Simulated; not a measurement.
# Ba2Cd, PBE: a self-consistent calculation at fixed positions

Program: an electronic-structure code (development build), plane waves with its own PAW datasets. The cell is a known structure type with other elements put in, then strained and with its atoms displaced. It was generated, and needn't be a real material.

## Input

Lengths are in Å, energies in eV and positions fractional. Keys for the starting density, mixing and convergence are left out.

```yaml
crystal:
  lattice:
    - [0.028029, 4.219948, 0.074874]
    - [4.216669, 0.028029, -0.078082]
    - [2.263547, 1.988591, -7.449357]
  atoms:
    - { symbol: Ba, position: [0.305402, 0.308112, 0.261373] }
    - { symbol: Ba, position: [0.623084, 0.653103, 0.723549] }
    - { symbol: Cd, position: [0.977366, 0.08917, 0.995666] }
kpoints:
  mp_grid: { grid: [5, 5, 3], shift: [0.0, 0.0, 0.5] }
magnetization:
  spin_polarized: false
scf:
  occupations: { method: methfessel_paxton, width: 0.1379 }
  lower_state_search: "off"
hamiltonian:
  pseudopotentials: { kind: paw }
  xc: pbe
basis:
  ecutwfc: 420
```

## Result

- Free energy: -20153.8868 eV per cell, -6717.9623 eV per atom (its zero depends on the PAW datasets)
- Energy extrapolated to zero smearing: -20153.8851 eV per cell
- Valence electrons: 40
- k-points at the start of the run: 38
- Spin: not polarised

Electrons near each atom are the smooth valence density's integral over a sphere (radii in Å: Ba 1.40, Cd 1.40). The spheres may overlap, only waves up to 11 Å⁻¹ are summed, and the values aren't ionic charges.

| Atom | Electrons |
|---|---|
| Ba 1 | 7.37 |
| Ba 2 | 7.36 |
| Cd 3 | 18.76 |

Long-wave Fourier components of the smooth valence density, as its integral over the cell times exp(-iG·r), in electrons:

| h k l | d, Å | Re | Im |
|---|---|---|---|
| 0 0 1 | 7.440 | 16.7 | 0.41 |
| 1 0 0 | 4.097 | 10.2 | 0.99 |
| 0 1 1 | 4.096 | 5.25 | -9.57 |
| 1 0 1 | 4.020 | 7.99 | 0.54 |
| 0 1 0 | 4.015 | 8.56 | -9.02 |
| 0 0 2 | 3.720 | 6.12 | -0.04 |
| 0 1 2 | 3.273 | 17.4 | -5.81 |
| 1 0 -1 | 3.272 | 21.0 | 2.87 |
| 1 0 2 | 3.157 | 18.7 | 4.38 |
| 0 1 -1 | 3.153 | 18.4 | -7.21 |
| 1 1 1 | 3.003 | 18.3 | -2.72 |
| 1 -1 0 | 2.960 | 16.8 | 9.29 |
| 1 -1 -1 | 2.801 | 9.66 | 7.95 |
| 1 1 2 | 2.785 | 13.2 | -3.87 |

This state isn't known to be the ground state.
